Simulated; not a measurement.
# Pb2Br2F2, PBE: a self-consistent calculation at fixed positions

Program: an electronic-structure code (development build), plane waves with its own PAW datasets. The cell is a crystal's, with a point defect. It was generated, and needn't be a real material.

## Input

Lengths are in Å, energies in eV and positions fractional. Keys for the starting density, mixing and convergence are left out.

```yaml
crystal:
  lattice:
    - [4.420308, 0.055385, -0.250689]
    - [0.055385, 4.164462, -0.156075]
    - [-0.455199, -0.283399, 7.751586]
  atoms:
    - { symbol: Pb, position: [0.970789, 0.463158, 0.189222] }
    - { symbol: Pb, position: [0.526861, 0.004467, 0.821228] }
    - { symbol: Br, position: [0.014582, 0.42154, 0.656249] }
    - { symbol: F, position: [0.427751, 0.977777, 0.334923] }
    - { symbol: Br, position: [0.476544, 0.492155, 0.9892] }
    - { symbol: F, position: [0.023603, 0.993161, 0.028444] }
kpoints:
  mp_grid: { grid: [4, 4, 3], shift: [0.5, 0.0, 0.0] }
magnetization:
  spin_polarized: false
scf:
  occupations: { method: fermi_dirac }
  lower_state_search: "off"
hamiltonian:
  pseudopotentials: { kind: paw }
  xc: pbe
basis:
  ecutwfc: 420
```

## Result

- Free energy: -30995.5388 eV per cell, -5165.9231 eV per atom (its zero depends on the PAW datasets)
- Energy extrapolated to zero smearing: -30995.5388 eV per cell
- Valence electrons: 56
- k-points at the start of the run: 24
- Spin: not polarised

Electrons near each atom are the smooth valence density's integral over a sphere (radii in Å: Pb 1.40, Br 1.40, F 0.96). The spheres may overlap, only waves up to 11 Å⁻¹ are summed, and the values aren't ionic charges.

| Atom | Electrons |
|---|---|
| Pb 1 | 11.88 |
| Pb 2 | 12.07 |
| Br 3 | 6.05 |
| F 4 | 6.59 |
| Br 5 | 6.53 |
| F 6 | 6.69 |

Long-wave Fourier components of the smooth valence density, as the integral over the cell of the density times exp(-iG·r), in electrons:

| h k l | d, Å | Re | Im |
|---|---|---|---|
| 0 0 1 | 7.698 | 15.6 | -1.91 |
| 1 0 0 | 4.397 | 0.48 | -1.38 |
| 0 1 0 | 4.155 | 4.48 | -3.62 |
| 1 0 -1 | 4.020 | 3.79 | 11.3 |
| 0 0 2 | 3.849 | -7.24 | 0.92 |
| 0 1 -1 | 3.772 | 0.74 | -6.93 |
| 1 0 1 | 3.644 | 0.16 | -7.81 |
| 0 1 1 | 3.551 | 2.12 | 6.15 |
| 1 0 -2 | 3.075 | 1.13 | 18.9 |
| 1 1 0 | 3.050 | -13.3 | -5.89 |
| 1 -1 0 | 2.991 | -14.2 | 0.46 |
| 1 1 -1 | 2.973 | 12.2 | 0.91 |
| 0 1 -2 | 2.931 | 4.01 | -13.8 |
| 1 -1 -1 | 2.813 | 9.24 | -2.32 |

This state isn't known to be the ground state.
